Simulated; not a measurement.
# Co4V2Ga2, a composed functional +U: a self-consistent calculation at fixed positions

Program: an electronic-structure code (development build), plane waves with its own PAW datasets. The cell is strained, with displaced atoms. It was generated, and needn't be a real material.

## Input

Lengths are in Å, energies in eV and positions fractional. Keys for the starting density, mixing and convergence are left out.

```yaml
crystal:
  lattice:
    - [-2.797464, -0.090886, 2.804202]
    - [2.830693, 0.008145, 2.837431]
    - [0.099031, 5.838993, -0.082741]
  atoms:
    - { symbol: Co, position: [0.017956, 0.497243, 0.265602] }
    - { symbol: Co, position: [0.496749, 0.99715, 0.758096] }
    - { symbol: Co, position: [0.977651, 0.504642, 0.742575] }
    - { symbol: Co, position: [0.510126, 0.010027, 0.264489] }
    - { symbol: V, position: [0.979923, 0.988725, 0.532683] }
    - { symbol: V, position: [0.522972, 0.533331, 0.007634] }
    - { symbol: Ga, position: [0.975768, 0.017437, 0.004756] }
    - { symbol: Ga, position: [0.481432, 0.508954, 0.478057] }
kpoints:
  mp_grid: { grid: [5, 5, 3], shift: [0.0, 0.0, 0.5] }
magnetization:
  spin_polarized: false
scf:
  occupations: { method: fermi_dirac }
  lower_state_search: "off"
hamiltonian:
  pseudopotentials: { kind: paw }
  xc:
    exchange: { pbe: { weight: 1.0, kappa: 1.056, mu: 0.1638 } }
    correlation: pbe
  hubbard:
    projectors: all-electron-ortho-atomic
    sites: [{ species: Co, l: d, u_eff: 2.34 }]
basis:
  ecutwfc: 420
```

## Result

- Free energy: -33727.1390 eV per cell, -4215.8924 eV per atom (its zero depends on the PAW datasets)
- Energy extrapolated to zero smearing: -33726.9551 eV per cell
- Valence electrons: 120
- k-points at the start of the run: 38
- Spin: not polarised

Electrons near each atom are the smooth valence density's integral over a sphere (radii in Å: Co 1.39, V 1.40, Ga 1.40). The spheres may overlap, only waves up to 11 Å⁻¹ are summed, and the values aren't ionic charges.

| Atom | Electrons |
|---|---|
| Co 1 | 17.18 |
| Co 2 | 17.16 |
| Co 3 | 17.17 |
| Co 4 | 17.13 |
| V 5 | 12.60 |
| V 6 | 12.52 |
| Ga 7 | 12.61 |
| Ga 8 | 12.77 |

Eigenvalues of the Hubbard occupation matrices (for one spin):

- Co 1 3d: 0.73 0.78 0.83 0.84 0.85
- Co 2 3d: 0.74 0.78 0.83 0.83 0.84
- Co 3 3d: 0.74 0.78 0.82 0.83 0.84
- Co 4 3d: 0.72 0.78 0.83 0.83 0.85

Long-wave Fourier components of the smooth valence density, as the integral over the cell of the density times exp(-iG·r), in electrons:

| h k l | d, Å | Re | Im |
|---|---|---|---|
| 0 0 1 | 5.835 | -2.56 | -0.08 |
| 0 1 0 | 4.008 | 0.12 | 1.75 |
| 1 0 0 | 3.958 | -0.22 | 4.05 |
| 1 0 -1 | 3.346 | 2.57 | -0.49 |
| 0 1 1 | 3.310 | 1.30 | 3.04 |
| 0 1 -1 | 3.297 | 4.69 | -3.54 |
| 1 0 1 | 3.209 | -2.37 | 5.82 |
| 0 0 2 | 2.917 | -16.2 | 2.67 |
| 1 1 0 | 2.820 | -16.1 | 0.61 |
| 1 -1 0 | 2.813 | -15.8 | 4.27 |
| 1 -1 -1 | 2.569 | -1.53 | 0.97 |
| 1 1 -1 | 2.568 | -1.95 | -3.92 |
| 1 1 1 | 2.510 | 5.91 | -4.60 |
| 1 -1 1 | 2.500 | 5.78 | 0.51 |

This state isn't known to be the ground state. Spin polarisation was switched off, and a magnetic state may lie much lower.
